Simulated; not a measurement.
# Li4Au2Tl2Si2TbRh2, r2SCAN: a self-consistent calculation at fixed positions

Program: an electronic-structure code (development build), plane waves with its own PAW datasets. The cell is a stack of two films. It was generated, and needn't be a real material.

## Input

Lengths are in Å, energies in eV and positions fractional. Keys for the starting density, mixing and convergence are left out.

```yaml
crystal:
  lattice:
    - [4.260651, 0.054837, 0.045314]
    - [2.189728, 5.043968, -0.057743]
    - [0.120444, -0.197281, 11.862792]
  atoms:
    - { symbol: Li, position: [0.569667, 0.048167, 0.192544] }
    - { symbol: Li, position: [0.97092, 0.366664, 0.476435] }
    - { symbol: Au, position: [0.918784, 0.335838, 0.034931] }
    - { symbol: Au, position: [0.187028, 0.678516, 0.354412] }
    - { symbol: Li, position: [0.913883, 0.343952, 0.253104] }
    - { symbol: Li, position: [0.182579, 0.710028, 0.555841] }
    - { symbol: Tl, position: [0.198225, 0.695057, 0.106475] }
    - { symbol: Tl, position: [0.551774, 0.056169, 0.3925] }
    - { symbol: Si, position: [0.271448, 0.901016, 0.929592] }
    - { symbol: Si, position: [0.557478, 0.200119, 0.666436] }
    - { symbol: Tb, position: [0.954691, 0.510907, 0.776594] }
    - { symbol: Rh, position: [0.195232, 0.998787, 0.7008] }
    - { symbol: Rh, position: [0.603738, 0.126264, 0.880848] }
kpoints:
  mp_grid: { grid: [5, 4, 2], shift: [0.0, 0.0, 0.5] }
magnetization:
  spin_polarized: false
scf:
  occupations: { method: gaussian, width: 0.0549 }
  lower_state_search: standard
hamiltonian:
  pseudopotentials: { kind: paw }
  xc: r2scan
basis:
  ecutwfc: 500
```

## Result

- Free energy: -74127.3361 eV per cell, -5702.1028 eV per atom (its zero depends on the PAW datasets)
- Energy extrapolated to zero smearing: -74127.3295 eV per cell
- Valence electrons: 137
- k-points at the start of the run: 20
- Spin: not polarised

Electrons near each atom are the smooth valence density's integral over a sphere (radii in Å: Li 1.40, Au 1.40, Tl 1.40, Si 1.40, Tb 1.40, Rh 1.40). The spheres may overlap, only waves up to 11 Å⁻¹ are summed, and the values aren't ionic charges.

| Atom | Electrons |
|---|---|
| Li 1 | 2.72 |
| Li 2 | 2.68 |
| Au 3 | 17.91 |
| Au 4 | 17.89 |
| Li 5 | 2.67 |
| Li 6 | 2.99 |
| Tl 7 | 11.42 |
| Tl 8 | 11.41 |
| Si 9 | 3.47 |
| Si 10 | 3.49 |
| Tb 11 | 16.81 |
| Rh 12 | 16.40 |
| Rh 13 | 16.29 |

Long-wave Fourier components of the smooth valence density, as its integral over the cell times exp(-iG·r), in electrons:

| h k l | d, Å | Re | Im |
|---|---|---|---|
| 0 0 1 | 11.856 | 13.8 | 10.7 |
| 0 0 2 | 5.928 | -10.5 | 17.9 |
| 0 1 0 | 5.013 | 1.71 | -5.41 |
| 0 1 -1 | 4.673 | -24.1 | -26.3 |
| 0 1 1 | 4.564 | 6.43 | -7.49 |
| 1 1 0 | 3.956 | -1.67 | 4.30 |
| 0 0 3 | 3.952 | 18.0 | -34.2 |
| 0 1 -2 | 3.892 | -3.40 | -15.0 |
| 1 0 0 | 3.885 | 20.4 | -13.1 |
| 0 1 2 | 3.767 | -0.85 | -6.43 |
| 1 1 1 | 3.760 | 14.4 | -23.2 |
| 1 1 -1 | 3.745 | -15.7 | 5.54 |
| 1 0 1 | 3.728 | 0.82 | 20.5 |
| 1 0 -1 | 3.657 | 14.0 | 10.9 |

This state isn't known to be the ground state.
